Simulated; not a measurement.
# V4Sr10, PBEsol: a self-consistent calculation at fixed positions

Program: an electronic-structure code (development build), plane waves with its own PAW datasets. The cell is a known structure type with other elements put in, at an estimated volume. It was generated, and needn't be a real material.

## Input

Lengths are in Å, energies in eV and positions fractional. Keys for the starting density, mixing and convergence are left out.

```yaml
crystal:
  lattice:
    - [10.585568, 0.0, 0.0]
    - [0.0, 10.585568, 0.0]
    - [0.0, 0.0, 3.178739]
  atoms:
    - { symbol: V, position: [0.3197, 0.8197, 0.5] }
    - { symbol: V, position: [0.1803, 0.3197, 0.5] }
    - { symbol: V, position: [0.6803, 0.1803, 0.5] }
    - { symbol: V, position: [0.8197, 0.6803, 0.5] }
    - { symbol: Sr, position: [0.29368, 0.5603, 0.0] }
    - { symbol: Sr, position: [0.4397, 0.29368, 0.0] }
    - { symbol: Sr, position: [0.70632, 0.4397, 0.0] }
    - { symbol: Sr, position: [0.5603, 0.70632, 0.0] }
    - { symbol: Sr, position: [0.79368, 0.9397, 0.0] }
    - { symbol: Sr, position: [0.9397, 0.20632, 0.0] }
    - { symbol: Sr, position: [0.20632, 0.0603, 0.0] }
    - { symbol: Sr, position: [0.0603, 0.79368, 0.0] }
    - { symbol: Sr, position: [0.5, 0.0, 0.0] }
    - { symbol: Sr, position: [0.0, 0.5, 0.0] }
kpoints:
  mp_grid: { grid: [2, 2, 6], shift: [0.0, 0.0, 0.0] }
magnetization:
  spin_polarized: false
scf:
  occupations: { method: fermi_dirac, width: 0.1089 }
  lower_state_search: "off"
hamiltonian:
  pseudopotentials: { kind: paw }
  xc: pbesol
basis:
  ecutwfc: 420
```

## Result

- Free energy: -46446.7391 eV per cell, -3317.6242 eV per atom (its zero depends on the PAW datasets)
- Energy extrapolated to zero smearing: -46446.2121 eV per cell
- Valence electrons: 152
- k-points at the start of the run: 12
- Spin: not polarised

Electrons near each atom are the smooth valence density's integral over a sphere (radii in Å: V 1.40, Sr 1.40). The spheres may overlap, only waves up to 11 Å⁻¹ are summed, and the values aren't ionic charges.

| Atom | Electrons |
|---|---|
| V 1 | 11.95 |
| V 2 | 11.95 |
| V 3 | 11.95 |
| V 4 | 11.95 |
| Sr 5 | 8.27 |
| Sr 6 | 8.27 |
| Sr 7 | 8.27 |
| Sr 8 | 8.27 |
| Sr 9 | 8.27 |
| Sr 10 | 8.27 |
| Sr 11 | 8.27 |
| Sr 12 | 8.27 |
| Sr 13 | 8.33 |
| Sr 14 | 8.33 |

Long-wave Fourier components of the smooth valence density, as its integral over the cell times exp(-iG·r), in electrons:

| h k l | d, Å | Re | Im |
|---|---|---|---|
| 1 1 0 | 7.485 | -8.53 | 0.00 |
| 1 -1 0 | 7.485 | -8.53 | 0.00 |
| 0 2 0 | 5.293 | -17.3 | 0.00 |
| 2 0 0 | 5.293 | -17.3 | 0.00 |
| 1 2 0 | 4.734 | 16.7 | 0.00 |
| 1 -2 0 | 4.734 | -16.7 | 0.00 |
| 2 1 0 | 4.734 | -16.7 | 0.00 |
| 2 -1 0 | 4.734 | 16.7 | 0.00 |
| 2 2 0 | 3.743 | -1.43 | 0.00 |
| 2 -2 0 | 3.743 | -1.43 | 0.00 |
| 1 3 0 | 3.348 | -7.46 | 0.00 |
| 1 -3 0 | 3.348 | -7.46 | 0.00 |
| 3 1 0 | 3.348 | -7.46 | 0.00 |
| 3 -1 0 | 3.348 | -7.46 | 0.00 |

This state isn't known to be the ground state.
